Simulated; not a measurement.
# La6Ge6Br4, PBE: a self-consistent calculation at fixed positions

Program: an electronic-structure code (development build), plane waves with its own PAW datasets. The cell is strained, with displaced atoms. It was generated, and needn't be a real material.

## Input

Lengths are in Å, energies in eV and positions fractional. Keys for the starting density, mixing and convergence are left out.

```yaml
crystal:
  lattice:
    - [-0.00266, 4.243614, -0.042801]
    - [9.194, -2.127533, -0.043598]
    - [1.572626, 0.105824, -10.604893]
  atoms:
    - { symbol: La, position: [0.670478, 0.353208, 0.853523] }
    - { symbol: La, position: [0.354528, 0.636257, 0.164107] }
    - { symbol: Ge, position: [0.112179, 0.201605, 0.708794] }
    - { symbol: Ge, position: [0.901264, 0.794743, 0.292935] }
    - { symbol: La, position: [0.447744, 0.949287, 0.842668] }
    - { symbol: La, position: [0.528318, 0.066184, 0.155689] }
    - { symbol: La, position: [0.421914, 0.762653, 0.486706] }
    - { symbol: La, position: [0.64204, 0.219099, 0.51395] }
    - { symbol: Ge, position: [0.996801, 0.951848, 0.621175] }
    - { symbol: Ge, position: [0.023174, 0.031722, 0.389539] }
    - { symbol: Br, position: [0.286839, 0.598037, 0.862433] }
    - { symbol: Br, position: [0.710476, 0.403229, 0.130536] }
    - { symbol: Ge, position: [0.040156, 0.114983, 0.956032] }
    - { symbol: Ge, position: [0.933394, 0.868533, 0.028034] }
    - { symbol: Br, position: [0.786807, 0.548008, 0.615899] }
    - { symbol: Br, position: [0.215411, 0.439875, 0.393754] }
kpoints:
  mp_grid: { grid: [4, 2, 2], shift: [0.5, 0.0, 0.5] }
magnetization:
  spin_polarized: false
scf:
  occupations: { method: fermi_dirac }
  lower_state_search: "off"
hamiltonian:
  pseudopotentials: { kind: paw }
  xc: pbe
basis:
  ecutwfc: 420
```

## Result

- Free energy: -74421.3044 eV per cell, -4651.3315 eV per atom (its zero depends on the PAW datasets)
- Energy extrapolated to zero smearing: -74421.2230 eV per cell
- Valence electrons: 178
- k-points at the start of the run: 8
- Spin: not polarised

Electrons near each atom are the smooth valence density's integral over a sphere (radii in Å: La 1.40, Ge 1.40, Br 1.40). The spheres may overlap, only waves up to 11 Å⁻¹ are summed, and the values aren't ionic charges.

| Atom | Electrons |
|---|---|
| La 1 | 8.27 |
| La 2 | 8.26 |
| Ge 3 | 13.11 |
| Ge 4 | 13.10 |
| La 5 | 8.34 |
| La 6 | 8.25 |
| La 7 | 8.26 |
| La 8 | 8.25 |
| Ge 9 | 13.04 |
| Ge 10 | 13.06 |
| Br 11 | 6.13 |
| Br 12 | 6.17 |
| Ge 13 | 13.34 |
| Ge 14 | 13.22 |
| Br 15 | 6.18 |
| Br 16 | 6.20 |

Long-wave Fourier components of the smooth valence density, as the integral over the cell of the density times exp(-iG·r), in electrons:

| h k l | d, Å | Re | Im |
|---|---|---|---|
| 0 0 1 | 10.592 | 0.14 | 2.05 |
| 0 1 0 | 9.084 | 38.9 | 0.90 |
| 0 1 1 | 7.487 | 23.9 | 1.47 |
| 0 1 -1 | 6.425 | -23.3 | -3.29 |
| 0 0 2 | 5.296 | 7.71 | 2.65 |
| 0 1 2 | 4.916 | 13.7 | 2.33 |
| 0 2 0 | 4.542 | 6.30 | -0.44 |
| 0 2 1 | 4.428 | 6.12 | 1.16 |
| 0 1 -2 | 4.297 | 9.12 | -2.06 |
| 1 -1 0 | 4.136 | 34.1 | -1.72 |
| 1 0 0 | 4.128 | 33.4 | 1.09 |
| 0 2 -1 | 3.960 | -1.06 | -1.18 |
| 1 0 1 | 3.919 | 3.58 | 4.13 |
| 1 -1 -1 | 3.873 | -0.59 | -1.14 |

This state isn't known to be the ground state.
